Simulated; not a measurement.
# Mn4Bi4, r2SCAN: a self-consistent calculation at fixed positions

Program: an electronic-structure code (development build), plane waves with its own PAW datasets. The cell is strained, with displaced atoms. It was generated, and needn't be a real material.

## Input

Lengths are in Å, energies in eV and positions fractional. Keys for the starting density, mixing and convergence are left out.

```yaml
crystal:
  lattice:
    - [6.472398, 3.694056, -0.066854]
    - [-2.133248, 3.652109, 0.039859]
    - [-0.07594, 0.021661, 6.164164]
  atoms:
    - { symbol: Mn, position: [0.010332, 0.999761, 0.00317] }
    - { symbol: Mn, position: [0.515547, 0.51176, 0.985669] }
    - { symbol: Mn, position: [0.006628, 0.010402, 0.490042] }
    - { symbol: Mn, position: [0.487319, 0.510148, 0.498891] }
    - { symbol: Bi, position: [0.162751, 0.48411, 0.249012] }
    - { symbol: Bi, position: [0.664097, 0.02265, 0.251705] }
    - { symbol: Bi, position: [0.320775, 0.012388, 0.748895] }
    - { symbol: Bi, position: [0.820188, 0.496557, 0.738371] }
kpoints:
  mp_grid: { grid: [3, 4, 3], shift: [0.5, 0.0, 0.0] }
magnetization:
  spin_polarized: false
scf:
  occupations: { method: gaussian, width: 0.0178 }
  lower_state_search: "off"
hamiltonian:
  pseudopotentials: { kind: paw }
  xc: r2scan
basis:
  ecutwfc: 500
```

## Result

- Free energy: -65249.7434 eV per cell, -8156.2179 eV per atom (its zero depends on the PAW datasets)
- Energy extrapolated to zero smearing: -65249.7424 eV per cell
- Valence electrons: 120
- k-points at the start of the run: 19
- Spin: not polarised

Electrons near each atom are the smooth valence density's integral over a sphere (radii in Å: Mn 1.40, Bi 1.40). The spheres may overlap, only waves up to 11 Å⁻¹ are summed, and the values aren't ionic charges.

| Atom | Electrons |
|---|---|
| Mn 1 | 14.14 |
| Mn 2 | 14.14 |
| Mn 3 | 14.18 |
| Mn 4 | 14.16 |
| Bi 5 | 12.88 |
| Bi 6 | 12.83 |
| Bi 7 | 12.87 |
| Bi 8 | 12.84 |

Long-wave Fourier components of the smooth valence density, as the integral over the cell of the density times exp(-iG·r), in electrons:

| h k l | d, Å | Re | Im |
|---|---|---|---|
| 1 0 0 | 7.451 | 0.12 | -1.16 |
| 0 0 1 | 6.163 | -1.10 | -0.03 |
| 1 0 -1 | 4.791 | -0.03 | 3.38 |
| 1 0 1 | 4.708 | -0.25 | -1.14 |
| 0 1 0 | 4.229 | -0.05 | -2.71 |
| 2 0 0 | 3.726 | 24.9 | -5.10 |
| 1 -1 0 | 3.693 | 28.4 | -0.58 |
| 1 1 0 | 3.662 | 27.9 | -4.38 |
| 0 1 1 | 3.517 | -0.89 | -0.94 |
| 0 1 -1 | 3.457 | 1.97 | 2.73 |
| 2 0 -1 | 3.214 | 28.2 | -2.03 |
| 1 -1 -1 | 3.203 | -29.2 | -4.44 |
| 2 0 1 | 3.163 | -27.1 | -7.61 |
| 1 1 1 | 3.159 | 29.2 | -0.29 |

This state isn't known to be the ground state. Spin polarisation was switched off, and a magnetic state may lie much lower.
